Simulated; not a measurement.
# Cu3TiS4, PBE: a self-consistent calculation at fixed positions

Program: an electronic-structure code (development build), plane waves with its own PAW datasets. The cell is a known structure type with other elements put in, then strained and with its atoms displaced. It was generated, and needn't be a real material.

## Input

Lengths are in Å, energies in eV and positions fractional. Keys for the starting density, mixing and convergence are left out.

```yaml
crystal:
  lattice:
    - [5.531263, -0.073396, 0.018356]
    - [-0.073396, 5.405055, -0.03804]
    - [0.018356, -0.03804, 5.303209]
  atoms:
    - { symbol: Cu, position: [0.499234, 0.997069, 0.008035] }
    - { symbol: Cu, position: [0.999426, 0.514832, 0.997231] }
    - { symbol: Cu, position: [0.023409, 0.992888, 0.495332] }
    - { symbol: Ti, position: [0.002722, 0.986324, 0.00151] }
    - { symbol: S, position: [0.237476, 0.245609, 0.234384] }
    - { symbol: S, position: [0.253538, 0.75596, 0.76327] }
    - { symbol: S, position: [0.7479, 0.759837, 0.250569] }
    - { symbol: S, position: [0.756212, 0.241051, 0.744902] }
kpoints:
  mp_grid: { grid: [3, 4, 4], shift: [0.5, 0.5, 0.5] }
magnetization:
  spin_polarized: false
scf:
  occupations: { method: fermi_dirac }
  lower_state_search: "off"
hamiltonian:
  pseudopotentials: { kind: paw }
  xc: pbe
basis:
  ecutwfc: 420
```

## Result

- Free energy: -25988.4583 eV per cell, -3248.5573 eV per atom (its zero depends on the PAW datasets)
- Energy extrapolated to zero smearing: -25988.3657 eV per cell
- Valence electrons: 93
- k-points at the start of the run: 24
- Spin: not polarised

Electrons near each atom are the smooth valence density's integral over a sphere (radii in Å: Cu 1.40, Ti 1.40, S 1.32). The spheres may overlap, only waves up to 11 Å⁻¹ are summed, and the values aren't ionic charges.

| Atom | Electrons |
|---|---|
| Cu 1 | 18.80 |
| Cu 2 | 18.78 |
| Cu 3 | 18.81 |
| Ti 4 | 11.54 |
| S 5 | 5.48 |
| S 6 | 5.49 |
| S 7 | 5.43 |
| S 8 | 5.33 |

Long-wave Fourier components of the smooth valence density, as its integral over the cell times exp(-iG·r), in electrons:

| h k l | d, Å | Re | Im |
|---|---|---|---|
| 1 0 0 | 5.530 | 27.6 | -2.71 |
| 0 1 0 | 5.403 | 28.1 | 3.54 |
| 0 0 1 | 5.303 | 27.8 | -1.16 |
| 1 -1 0 | 3.917 | -7.54 | -4.55 |
| 1 0 1 | 3.840 | -7.11 | 1.72 |
| 1 0 -1 | 3.815 | -7.02 | 1.02 |
| 1 1 0 | 3.814 | -7.29 | -0.34 |
| 0 1 -1 | 3.812 | -7.26 | 3.50 |
| 0 1 1 | 3.758 | -7.18 | 0.24 |
| 1 -1 1 | 3.173 | -36.5 | -10.6 |
| 1 -1 -1 | 3.129 | -36.5 | 12.0 |
| 1 1 -1 | 3.104 | -36.6 | -8.01 |
| 1 1 1 | 3.088 | -36.8 | 13.8 |
| 2 0 0 | 2.765 | 39.3 | -4.20 |

This state isn't known to be the ground state.
